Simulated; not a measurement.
# I6Cs2Pt, PBE: a self-consistent calculation at fixed positions

Program: an electronic-structure code (development build), plane waves with its own PAW datasets. The cell is a slab in vacuum. It was generated, and needn't be a real material.

## Input

Lengths are in Å, energies in eV and positions fractional. Keys for the starting density, mixing and convergence are left out.

```yaml
crystal:
  lattice:
    - [13.639005, 0.0, 0.0]
    - [2.248565, -7.567319, 0.0]
    - [0.0, 0.0, 19.72208932]
  atoms:
    - { symbol: I, position: [0.64003, 0.978605, 0.56901118] }
    - { symbol: I, position: [0.922731, 0.334146, 0.47664989] }
    - { symbol: I, position: [0.139843, 0.958716, 0.54804708] }
    - { symbol: I, position: [0.412142, 0.360556, 0.47939187] }
    - { symbol: I, position: [0.628467, 0.474655, 0.56585664] }
    - { symbol: I, position: [0.93189, 0.870541, 0.49118677] }
    - { symbol: Cs, position: [0.42291, 0.892116, 0.48669556] }
    - { symbol: Cs, position: [0.139781, 0.501981, 0.56179903] }
    - { symbol: Pt, position: [0.065606, 0.028697, 0.43098882] }
kpoints:
  mp_grid: { grid: [2, 3, 1], shift: [0.0, 0.0, 0.0] }
magnetization:
  spin_polarized: false
scf:
  occupations: { method: fermi_dirac }
  lower_state_search: "off"
hamiltonian:
  pseudopotentials: { kind: paw }
  xc: pbe
efield:
  axis: 3
  dipole_correction: true
basis:
  ecutwfc: 420
```

## Result

- Free energy: -68943.9982 eV per cell, -7660.4442 eV per atom (its zero depends on the PAW datasets)
- Energy extrapolated to zero smearing: -68943.8102 eV per cell
- Valence electrons: 138
- k-points at the start of the run: 4
- Spin: not polarised

Electrons near each atom are the smooth valence density's integral over a sphere (radii in Å: I 1.40, Cs 1.40, Pt 1.40). The spheres may overlap, only waves up to 11 Å⁻¹ are summed, and the values aren't ionic charges.

| Atom | Electrons |
|---|---|
| I 1 | 14.97 |
| I 2 | 15.00 |
| I 3 | 15.13 |
| I 4 | 15.04 |
| I 5 | 14.93 |
| I 6 | 14.99 |
| Cs 7 | 6.68 |
| Cs 8 | 6.68 |
| Pt 9 | 16.78 |

Long-wave Fourier components of the smooth valence density, as its integral over the cell times exp(-iG·r), in electrons:

| h k l | d, Å | Re | Im |
|---|---|---|---|
| 0 0 1 | 19.722 | -129 | 8.33 |
| 1 0 0 | 13.074 | 17.9 | 0.91 |
| 1 0 1 | 10.897 | -24.2 | -11.6 |
| 1 0 -1 | 10.897 | -10.4 | 10.7 |
| 0 0 2 | 9.861 | 106 | -13.9 |
| 1 0 2 | 7.873 | 27.3 | 18.5 |
| 1 0 -2 | 7.873 | 3.92 | -20.2 |
| 0 1 0 | 7.567 | 22.3 | -8.97 |
| 1 1 0 | 7.547 | 26.4 | -3.28 |
| 0 1 1 | 7.065 | -25.3 | 5.43 |
| 0 1 -1 | 7.065 | -15.7 | 11.7 |
| 1 1 1 | 7.049 | -28.4 | -1.03 |
| 1 1 -1 | 7.049 | -20.9 | 6.19 |
| 0 0 3 | 6.574 | -74.3 | 15.1 |

This state isn't known to be the ground state.
